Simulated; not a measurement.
# In4Ru2, a composed functional: a self-consistent calculation at fixed positions

Program: an electronic-structure code (development build), plane waves with its own PAW datasets. The cell is a known structure type with other elements put in, then strained and with its atoms displaced. It was generated, and needn't be a real material.

## Input

Lengths are in Å, energies in eV and positions fractional. Keys for the starting density, mixing and convergence are left out.

```yaml
crystal:
  lattice:
    - [-3.104436, 3.121098, 2.780082]
    - [3.110102, -3.125038, 2.790863]
    - [3.097895, 3.118498, -2.784503]
  atoms:
    - { symbol: In, position: [0.639434, 0.127879, 0.778018], spin: 0.0 }
    - { symbol: In, position: [0.208545, 0.372102, 0.501889], spin: 0.0 }
    - { symbol: In, position: [0.299609, 0.822691, 0.16191], spin: 0.0 }
    - { symbol: In, position: [0.793425, 0.63028, 0.502156], spin: 0.0 }
    - { symbol: Ru, position: [0.231985, 0.275892, 0.962477], spin: 2.0 }
    - { symbol: Ru, position: [0.77433, 0.767132, 0.025612], spin: 2.0 }
kpoints:
  mp_grid: { grid: [4, 4, 4], shift: [0, 0, 0] }
magnetization:
  spin_polarized: true
scf:
  occupations: { method: gaussian, width: 0.0534 }
hamiltonian:
  pseudopotentials: { kind: paw }
  xc:
    exchange: pbe
    correlation: pbe
    exx: { coeff: 0.214, omega: 0.206 }
basis:
  ecutwfc: 420
```

## Result

- Free energy: -34163.7130 eV per cell, -5693.9522 eV per atom (its zero depends on the PAW datasets)
- Energy extrapolated to zero smearing: -34163.7118 eV per cell
- Valence electrons: 84
- k-points at the start of the run: 36
- Spin: collinear
- Total spin moment of the cell: about 0.8 μB

Electrons near each atom are the smooth valence density's integral over a sphere (radii in Å: In 1.40, Ru 1.40). The spheres may overlap, only waves up to 11 Å⁻¹ are summed, and the values aren't ionic charges. The spin moments are the program's own, from other spheres that don't overlap.

| Atom | Electrons | Spin moment, μB |
|---|---|---|
| In 1 | 11.66 | -0.01 |
| In 2 | 11.74 | -0.01 |
| In 3 | 11.77 | -0.01 |
| In 4 | 11.67 | -0.01 |
| Ru 5 | 15.40 | 0.44 |
| Ru 6 | 15.40 | 0.41 |

Long-wave Fourier components of the smooth valence density, as its integral over the cell times exp(-iG·r), in electrons:

| h k l | d, Å | Re | Im |
|---|---|---|---|
| 1 -1 0 | 4.405 | 15.4 | 2.18 |
| 0 0 1 | 4.396 | 12.0 | 2.48 |
| 0 1 -1 | 4.159 | -2.97 | 1.38 |
| 1 0 0 | 4.153 | -0.73 | -1.85 |
| 0 1 0 | 4.150 | -2.97 | 1.87 |
| 1 0 -1 | 4.142 | 5.75 | 0.09 |
| 1 -1 1 | 3.120 | 3.55 | 1.40 |
| 1 -1 -1 | 3.104 | 8.02 | 2.03 |
| 1 1 -1 | 2.785 | 8.66 | 5.71 |
| 1 -2 1 | 2.497 | 12.5 | -1.35 |
| 2 -1 0 | 2.492 | 21.4 | 1.45 |
| 0 1 -2 | 2.492 | -26.9 | 3.91 |
| 1 -2 0 | 2.491 | -23.5 | 0.10 |
| 1 0 1 | 2.491 | -9.73 | -4.47 |

This state isn't known to be the ground state.
